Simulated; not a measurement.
# CoLiSi, PBE0: a self-consistent calculation at fixed positions

Program: an electronic-structure code (development build), plane waves with its own PAW datasets. The cell is a known structure type with other elements put in, then strained and with its atoms displaced. It was generated, and needn't be a real material.

## Input

Lengths are in Å, energies in eV and positions fractional. Keys for the starting density, mixing and convergence are left out.

```yaml
crystal:
  lattice:
    - [0.123387, 2.964735, 2.843911]
    - [2.973171, 0.031978, 2.935319]
    - [2.895855, 2.978827, 0.109294]
  atoms:
    - { symbol: Co, position: [0.912225, 0.072043, 0.987688] }
    - { symbol: Li, position: [0.533451, 0.523774, 0.436385] }
    - { symbol: Si, position: [0.210913, 0.297418, 0.254576] }
kpoints:
  mp_grid: { grid: [4, 3, 4], shift: [0, 0, 0] }
magnetization:
  spin_polarized: false
scf:
  occupations: { method: fermi_dirac }
hamiltonian:
  pseudopotentials: { kind: paw }
  xc: pbe0
basis:
  ecutwfc: 420
```

## Result

The hybrid ran on the mesh above. Its free energy and density were then corrected to a 6×5×6 mesh, by adding the change that a PBE run showed between the two meshes.

- Free energy: -5963.7404 eV per cell, -1987.9135 eV per atom (its zero depends on the PAW datasets)
- Valence electrons: 24
- k-points at the start of the run: 26
- Spin: not polarised

Electrons near each atom are the smooth valence density's integral over a sphere (radii in Å: Co 1.39, Li 1.40, Si 1.40). The spheres may overlap, only waves up to 11 Å⁻¹ are summed, and the values aren't ionic charges.

| Atom | Electrons |
|---|---|
| Co 1 | 16.56 |
| Li 2 | 3.07 |
| Si 3 | 3.32 |

Long-wave Fourier components of the smooth valence density, as its integral over the cell times exp(-iG·r), in electrons:

| h k l | d, Å | Re | Im |
|---|---|---|---|
| 1 1 1 | 3.436 | 11.3 | 3.77 |
| 0 1 0 | 3.387 | 9.62 | -6.93 |
| 0 0 1 | 3.262 | 11.3 | -1.00 |
| 1 0 0 | 3.241 | 9.56 | 6.19 |
| 1 0 1 | 2.955 | 10.9 | 7.56 |
| 0 1 1 | 2.867 | 12.3 | -3.77 |
| 1 1 0 | 2.830 | 13.0 | 0.64 |
| 1 2 1 | 2.089 | 11.2 | -2.93 |
| 1 1 2 | 2.074 | 11.0 | 3.12 |
| 2 1 1 | 2.049 | 8.79 | 6.27 |
| 1 -1 0 | 2.042 | 6.73 | 8.15 |
| 0 1 -1 | 2.038 | 9.77 | -5.74 |
| 1 0 -1 | 1.947 | 9.48 | 3.44 |
| 2 1 2 | 1.793 | 4.55 | 6.12 |

This state isn't known to be the ground state.
